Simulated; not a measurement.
# Fe6Ga6Sc, r2SCAN: a self-consistent calculation at fixed positions

Program: an electronic-structure code (development build), plane waves with its own PAW datasets. The cell matches entry 1524060 of the Crystallography Open Database, at 1.036 times its volume per atom.

## Input

Lengths are in Å, energies in eV and positions fractional. Keys for the starting density, mixing and convergence are left out.

```yaml
crystal:
  lattice:
    - [0.0, 0.0, 5.068021]
    - [4.265171, -4.357244, 2.534011]
    - [4.265171, 4.357244, -2.534011]
  atoms:
    - { symbol: Fe, position: [0.5, 0.757, 0.757] }
    - { symbol: Fe, position: [0.5, 0.243, 0.243] }
    - { symbol: Ga, position: [0.335, 0.165, 0.835] }
    - { symbol: Ga, position: [0.665, 0.835, 0.165] }
    - { symbol: Ga, position: [0.0, 0.336, 0.336] }
    - { symbol: Ga, position: [0.0, 0.664, 0.664] }
    - { symbol: Sc, position: [0.0, 0.0, 0.0] }
    - { symbol: Ga, position: [0.345, 0.655, 0.345] }
    - { symbol: Ga, position: [0.655, 0.345, 0.655] }
    - { symbol: Fe, position: [0.5, 0.0, 0.5] }
    - { symbol: Fe, position: [0.0, 0.0, 0.5] }
    - { symbol: Fe, position: [0.5, 0.5, 0.0] }
    - { symbol: Fe, position: [0.0, 0.5, 0.0] }
kpoints:
  mp_grid: { grid: [4, 3, 3], shift: [0.5, 0.0, 0.0] }
magnetization:
  spin_polarized: false
scf:
  occupations: { method: fermi_dirac }
  lower_state_search: "off"
hamiltonian:
  pseudopotentials: { kind: paw }
  xc: r2scan
basis:
  ecutwfc: 500
```

## Result

- Free energy: -51795.3777 eV per cell, -3984.2598 eV per atom (its zero depends on the PAW datasets)
- Energy extrapolated to zero smearing: -51794.9680 eV per cell
- Valence electrons: 185
- k-points at the start of the run: 12
- Spin: not polarised

Electrons near each atom are the smooth valence density's integral over a sphere (radii in Å: Fe 1.40, Ga 1.40, Sc 1.40). The spheres may overlap, only waves up to 11 Å⁻¹ are summed, and the values aren't ionic charges.

| Atom | Electrons |
|---|---|
| Fe 1 | 15.93 |
| Fe 2 | 15.93 |
| Ga 3 | 12.27 |
| Ga 4 | 12.27 |
| Ga 5 | 12.14 |
| Ga 6 | 12.14 |
| Sc 7 | 9.37 |
| Ga 8 | 12.21 |
| Ga 9 | 12.21 |
| Fe 10 | 15.88 |
| Fe 11 | 15.88 |
| Fe 12 | 15.88 |
| Fe 13 | 15.88 |

Long-wave Fourier components of the smooth valence density, as its integral over the cell times exp(-iG·r), in electrons:

| h k l | d, Å | Re | Im |
|---|---|---|---|
| 0 0 1 | 6.096 | -2.66 | 0.00 |
| 0 1 0 | 6.096 | -2.66 | 0.00 |
| 1 0 0 | 4.381 | -20.5 | 0.00 |
| 1 1 -1 | 4.381 | -20.5 | 0.00 |
| 0 1 -1 | 4.357 | -15.7 | 0.00 |
| 1 0 -1 | 4.357 | -4.12 | 0.00 |
| 1 1 0 | 4.357 | -4.12 | 0.00 |
| 0 1 1 | 4.265 | -40.0 | 0.00 |
| 1 0 1 | 3.081 | -2.03 | 0.00 |
| 1 1 -2 | 3.081 | -2.03 | 0.00 |
| 1 -1 0 | 3.081 | -2.03 | 0.00 |
| 1 2 -1 | 3.081 | -2.03 | 0.00 |
| 1 0 -2 | 3.056 | 1.10 | 0.00 |
| 1 1 1 | 3.056 | 1.09 | 0.00 |

This state isn't known to be the ground state.
